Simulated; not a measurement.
# V2Pb2F12, PBE +U: a self-consistent calculation at fixed positions

Program: an electronic-structure code (development build), plane waves with its own PAW datasets. The cell is a known structure type with other elements put in, at an estimated volume. It was generated, and needn't be a real material.

## Input

Lengths are in Å, energies in eV and positions fractional. Keys for the starting density, mixing and convergence are left out.

```yaml
crystal:
  lattice:
    - [0.0, 6.04877375, 4.64304747]
    - [-2.6191996, 4.53658308, 0.0]
    - [5.2383992, 3.0243924, -4.64304747]
  atoms:
    - { symbol: V, position: [0.0, 0.0, 0.0], spin: 2.0 }
    - { symbol: V, position: [0.5, 0.0, 0.5], spin: 2.0 }
    - { symbol: Pb, position: [0.0, 0.0, 0.5] }
    - { symbol: Pb, position: [0.5, 0.0, 0.0] }
    - { symbol: F, position: [0.4995, 0.859, 0.7395] }
    - { symbol: F, position: [0.9995, 0.859, 0.2395] }
    - { symbol: F, position: [0.331, 0.479, 0.571] }
    - { symbol: F, position: [0.831, 0.479, 0.071] }
    - { symbol: F, position: [0.1895, 0.142, 0.4295] }
    - { symbol: F, position: [0.6895, 0.142, 0.9295] }
    - { symbol: F, position: [0.0005, 0.141, 0.7605] }
    - { symbol: F, position: [0.5005, 0.141, 0.2605] }
    - { symbol: F, position: [0.169, 0.521, 0.929] }
    - { symbol: F, position: [0.669, 0.521, 0.429] }
    - { symbol: F, position: [0.3105, 0.858, 0.0705] }
    - { symbol: F, position: [0.8105, 0.858, 0.5705] }
kpoints:
  mp_grid: { grid: [3, 5, 3], shift: [0.5, 0.0, 0.5] }
magnetization:
  spin_polarized: true
scf:
  occupations: { method: cold, width: 0.0244 }
hamiltonian:
  pseudopotentials: { kind: paw }
  xc: pbe
  hubbard:
    projectors: all-electron-ortho-atomic
    sites: [{ species: V, l: d, u_eff: 5.1 }, { species: F, l: p, u_eff: 0.0 }]
    v: [{ species: [V, F], l: [d, p], v: 0.22, r_cut: 2.365 }]
basis:
  ecutwfc: 420
```

## Result

- Free energy: -39336.7120 eV per cell, -2458.5445 eV per atom (its zero depends on the PAW datasets)
- Energy extrapolated to zero smearing: -39336.7121 eV per cell
- Valence electrons: 138
- k-points at the start of the run: 23
- Spin: collinear
- Total spin moment of the cell: about 2.3 μB

Electrons near each atom are the smooth valence density's integral over a sphere (radii in Å: V 1.40, Pb 1.40, F 0.96). The spheres may overlap, only waves up to 11 Å⁻¹ are summed, and the values aren't ionic charges. The spin moments are the program's own, from other spheres that don't overlap.

| Atom | Electrons | Spin moment, μB |
|---|---|---|
| V 1 | 12.56 | 1.51 |
| V 2 | 12.56 | 1.51 |
| Pb 3 | 12.21 | -0.13 |
| Pb 4 | 12.21 | -0.13 |
| F 5 | 6.74 | -0.06 |
| F 6 | 6.74 | -0.06 |
| F 7 | 6.74 | -0.06 |
| F 8 | 6.74 | -0.06 |
| F 9 | 6.74 | -0.06 |
| F 10 | 6.74 | -0.06 |
| F 11 | 6.74 | -0.06 |
| F 12 | 6.74 | -0.06 |
| F 13 | 6.74 | -0.06 |
| F 14 | 6.74 | -0.06 |
| F 15 | 6.74 | -0.06 |
| F 16 | 6.74 | -0.06 |

Long-wave Fourier components of the smooth valence density, as its integral over the cell times exp(-iG·r), in electrons:

| h k l | d, Å | Re | Im |
|---|---|---|---|
| 1 0 -1 | 4.643 | 4.83 | 0.00 |
| 1 1 -1 | 4.314 | 3.96 | 0.00 |
| 1 0 1 | 4.314 | 3.96 | 0.00 |
| 1 1 1 | 4.314 | 3.96 | 0.00 |
| 0 1 0 | 3.801 | 43.0 | 0.00 |
| 0 0 2 | 3.801 | 43.0 | 0.00 |
| 2 1 0 | 3.801 | 43.0 | 0.00 |
| 0 1 2 | 2.762 | 23.9 | 0.00 |
| 2 1 -2 | 2.762 | 23.9 | 0.00 |
| 2 0 0 | 2.762 | 23.9 | 0.00 |
| 0 1 -2 | 2.619 | -1.76 | 0.00 |
| 2 2 0 | 2.619 | -1.76 | 0.00 |
| 2 1 2 | 2.619 | -1.76 | 0.00 |
| 1 -1 -1 | 2.374 | 0.06 | 0.00 |

This state isn't known to be the ground state.
